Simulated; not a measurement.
# Ga4Ge4Li4, r2SCAN: a self-consistent calculation at fixed positions

Program: an electronic-structure code (development build), plane waves with its own PAW datasets. The cell is a slab in vacuum. It was generated, and needn't be a real material.

## Input

Lengths are in Å, energies in eV and positions fractional. Keys for the starting density, mixing and convergence are left out.

```yaml
crystal:
  lattice:
    - [4.234929, 0.0, 0.0]
    - [-0.355888, 7.038675, 0.0]
    - [0.0, 0.0, 23.3972076]
  atoms:
    - { symbol: Ga, position: [0.573255, 0.067694, 0.36343652] }
    - { symbol: Ga, position: [0.080978, 0.070291, 0.52631447] }
    - { symbol: Ga, position: [0.091805, 0.567395, 0.41973731] }
    - { symbol: Ga, position: [0.574948, 0.564627, 0.57755956] }
    - { symbol: Ge, position: [0.584969, 0.439258, 0.36329122] }
    - { symbol: Ge, position: [0.090315, 0.447184, 0.52683957] }
    - { symbol: Ge, position: [0.085608, 0.950136, 0.42094203] }
    - { symbol: Ge, position: [0.572126, 0.951052, 0.57852518] }
    - { symbol: Li, position: [0.570236, 0.256129, 0.47429135] }
    - { symbol: Li, position: [0.071185, 0.263228, 0.63288856] }
    - { symbol: Li, position: [0.568602, 0.748669, 0.47585127] }
    - { symbol: Li, position: [0.073627, 0.769424, 0.63670878] }
kpoints:
  mp_grid: { grid: [4, 3, 1], shift: [0.0, 0.5, 0.0] }
magnetization:
  spin_polarized: false
scf:
  occupations: { method: fermi_dirac }
  lower_state_search: "off"
hamiltonian:
  pseudopotentials: { kind: paw }
  xc: r2scan
efield:
  axis: 3
  dipole_correction: true
basis:
  ecutwfc: 500
```

## Result

- Free energy: -33192.8099 eV per cell, -2766.0675 eV per atom (its zero depends on the PAW datasets)
- Energy extrapolated to zero smearing: -33192.7435 eV per cell
- Valence electrons: 120
- k-points at the start of the run: 7
- Spin: not polarised

Electrons near each atom are the smooth valence density's integral over a sphere (radii in Å: Ga 1.40, Ge 1.40, Li 1.40). The spheres may overlap, only waves up to 11 Å⁻¹ are summed, and the values aren't ionic charges.

| Atom | Electrons |
|---|---|
| Ga 1 | 11.82 |
| Ga 2 | 12.10 |
| Ga 3 | 11.97 |
| Ga 4 | 12.01 |
| Ge 5 | 12.72 |
| Ge 6 | 13.00 |
| Ge 7 | 12.91 |
| Ge 8 | 12.91 |
| Li 9 | 2.58 |
| Li 10 | 2.32 |
| Li 11 | 2.59 |
| Li 12 | 2.37 |

Long-wave Fourier components of the smooth valence density, as its integral over the cell times exp(-iG·r), in electrons:

| h k l | d, Å | Re | Im |
|---|---|---|---|
| 0 0 1 | 23.397 | -101 | -12.6 |
| 0 0 2 | 11.699 | 54.5 | 13.7 |
| 0 0 3 | 7.799 | -5.56 | -0.66 |
| 0 1 0 | 7.039 | 0.14 | -1.49 |
| 0 1 1 | 6.740 | -5.89 | 0.97 |
| 0 1 -1 | 6.740 | 5.42 | -0.67 |
| 0 1 2 | 6.031 | 6.44 | 1.24 |
| 0 1 -2 | 6.031 | -5.85 | 2.85 |
| 0 0 4 | 5.849 | -24.2 | -18.3 |
| 0 1 3 | 5.225 | -0.28 | -1.49 |
| 0 1 -3 | 5.225 | 0.49 | -1.15 |
| 0 0 5 | 4.679 | 28.9 | 31.2 |
| 0 1 4 | 4.499 | -9.01 | -2.97 |
| 0 1 -4 | 4.499 | 6.86 | -5.91 |

This state isn't known to be the ground state.
